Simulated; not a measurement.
# AuY, PBEsol: a self-consistent calculation at fixed positions

Program: an electronic-structure code (development build), plane waves with its own PAW datasets. The cell is a known structure type with other elements put in, then strained and with its atoms displaced. It was generated, and needn't be a real material.

## Input

Lengths are in Å, energies in eV and positions fractional. Keys for the starting density, mixing and convergence are left out.

```yaml
crystal:
  lattice:
    - [3.536666, -0.002894, 0.007152]
    - [-0.002894, 3.508356, -0.004935]
    - [0.007152, -0.004935, 3.545681]
  atoms:
    - { symbol: Au, position: [0.976719, 0.043576, 0.972602] }
    - { symbol: "Y", position: [0.483284, 0.488501, 0.529995] }
kpoints:
  mp_grid: { grid: [5, 5, 5], shift: [0.0, 0.0, 0.5] }
magnetization:
  spin_polarized: false
scf:
  occupations: { method: gaussian, width: 0.0101 }
  lower_state_search: "off"
hamiltonian:
  pseudopotentials: { kind: paw }
  xc: pbesol
basis:
  ecutwfc: 420
```

## Result

- Free energy: -16803.8036 eV per cell, -8401.9018 eV per atom (its zero depends on the PAW datasets)
- Energy extrapolated to zero smearing: -16803.8035 eV per cell
- Valence electrons: 30
- k-points at the start of the run: 63
- Spin: not polarised

Electrons near each atom are the smooth valence density's integral over a sphere (radii in Å: Au 1.40, Y 1.40). The spheres may overlap, only waves up to 11 Å⁻¹ are summed, and the values aren't ionic charges.

| Atom | Electrons |
|---|---|
| Au 1 | 17.95 |
| Y 2 | 8.93 |

Long-wave Fourier components of the smooth valence density, as its integral over the cell times exp(-iG·r), in electrons:

| h k l | d, Å | Re | Im |
|---|---|---|---|
| 0 0 1 | 3.546 | 7.05 | 3.49 |
| 1 0 0 | 3.537 | 7.02 | 1.30 |
| 0 1 0 | 3.508 | 6.62 | -4.07 |
| 1 0 1 | 2.509 | 13.3 | 2.70 |
| 1 0 -1 | 2.499 | 13.6 | 0.93 |
| 0 1 -1 | 2.497 | 12.6 | -3.11 |
| 1 -1 0 | 2.493 | 12.9 | 4.06 |
| 0 1 1 | 2.490 | 13.6 | -1.45 |
| 1 1 0 | 2.489 | 13.5 | -0.51 |
| 1 -1 1 | 2.044 | 2.96 | 4.48 |
| 1 1 1 | 2.038 | 4.14 | 0.35 |
| 1 1 -1 | 2.036 | 4.01 | -3.18 |
| 1 -1 -1 | 2.035 | 3.99 | 1.09 |
| 0 0 2 | 1.773 | 7.20 | 1.13 |

This state isn't known to be the ground state.
